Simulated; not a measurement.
# FeN, LDA +U: a self-consistent calculation at fixed positions

Program: an electronic-structure code (development build), plane waves with its own PAW datasets. The cell is a known structure type with other elements put in, at an estimated volume. It was generated, and needn't be a real material.

## Input

Lengths are in Å, energies in eV and positions fractional. Keys for the starting density, mixing and convergence are left out.

```yaml
crystal:
  lattice:
    - [0.0, 2.29827332, 2.29827332]
    - [2.29827332, 0.0, 2.29827332]
    - [2.29827332, 2.29827332, 0.0]
  atoms:
    - { symbol: Fe, position: [0.0, 0.0, 0.0], spin: 5.0 }
    - { symbol: "N", position: [0.25, 0.25, 0.25] }
kpoints:
  mp_grid: { grid: [7, 7, 7], shift: [0.0, 0.0, 0.0] }
magnetization:
  spin_polarized: true
scf:
  occupations: { method: fermi_dirac, width: 0.0118 }
hamiltonian:
  pseudopotentials: { kind: paw }
  xc: lda
  hubbard:
    projectors: all-electron-ortho-atomic
    sites: [{ species: Fe, l: d, u_eff: 3.31 }]
basis:
  ecutwfc: 420
```

## Result

- Free energy: -4790.8215 eV per cell, -2395.4107 eV per atom (its zero depends on the PAW datasets)
- Energy extrapolated to zero smearing: -4790.8214 eV per cell
- Valence electrons: 21
- k-points at the start of the run: 20
- Spin: collinear
- Total spin moment of the cell: about 4.0 μB

Electrons near each atom are the smooth valence density's integral over a sphere (radii in Å: Fe 1.40, N 1.02). The spheres may overlap, only waves up to 11 Å⁻¹ are summed, and the values aren't ionic charges. The spin moments are the program's own, from other spheres that don't overlap.

| Atom | Electrons | Spin moment, μB |
|---|---|---|
| Fe 1 | 15.81 | 3.34 |
| N 2 | 4.85 | 0.18 |

Eigenvalues of the Hubbard occupation matrices (spin up; spin down):

- Fe 1 3d: 0.96 0.96 0.96 0.99 0.99; 0.09 0.09 0.36 0.36 0.36

Long-wave Fourier components of the smooth valence density, as its integral over the cell times exp(-iG·r), in electrons:

| h k l | d, Å | Re | Im |
|---|---|---|---|
| 0 0 1 | 2.654 | 10.4 | -3.05 |
| 0 1 0 | 2.654 | 10.4 | -3.05 |
| 1 0 0 | 2.654 | 10.4 | -3.05 |
| 1 1 1 | 2.654 | 10.4 | 3.05 |
| 0 1 1 | 2.298 | 6.87 | 0.00 |
| 1 0 1 | 2.298 | 6.87 | 0.00 |
| 1 1 0 | 2.298 | 6.87 | 0.00 |
| 0 1 -1 | 1.625 | 7.92 | 0.00 |
| 1 0 -1 | 1.625 | 7.92 | 0.00 |
| 1 1 2 | 1.625 | 7.92 | 0.00 |
| 1 2 1 | 1.625 | 7.92 | 0.00 |
| 1 -1 0 | 1.625 | 7.92 | 0.00 |
| 2 1 1 | 1.625 | 7.92 | 0.00 |
| 0 1 2 | 1.386 | 5.22 | 0.76 |

This state isn't known to be the ground state.
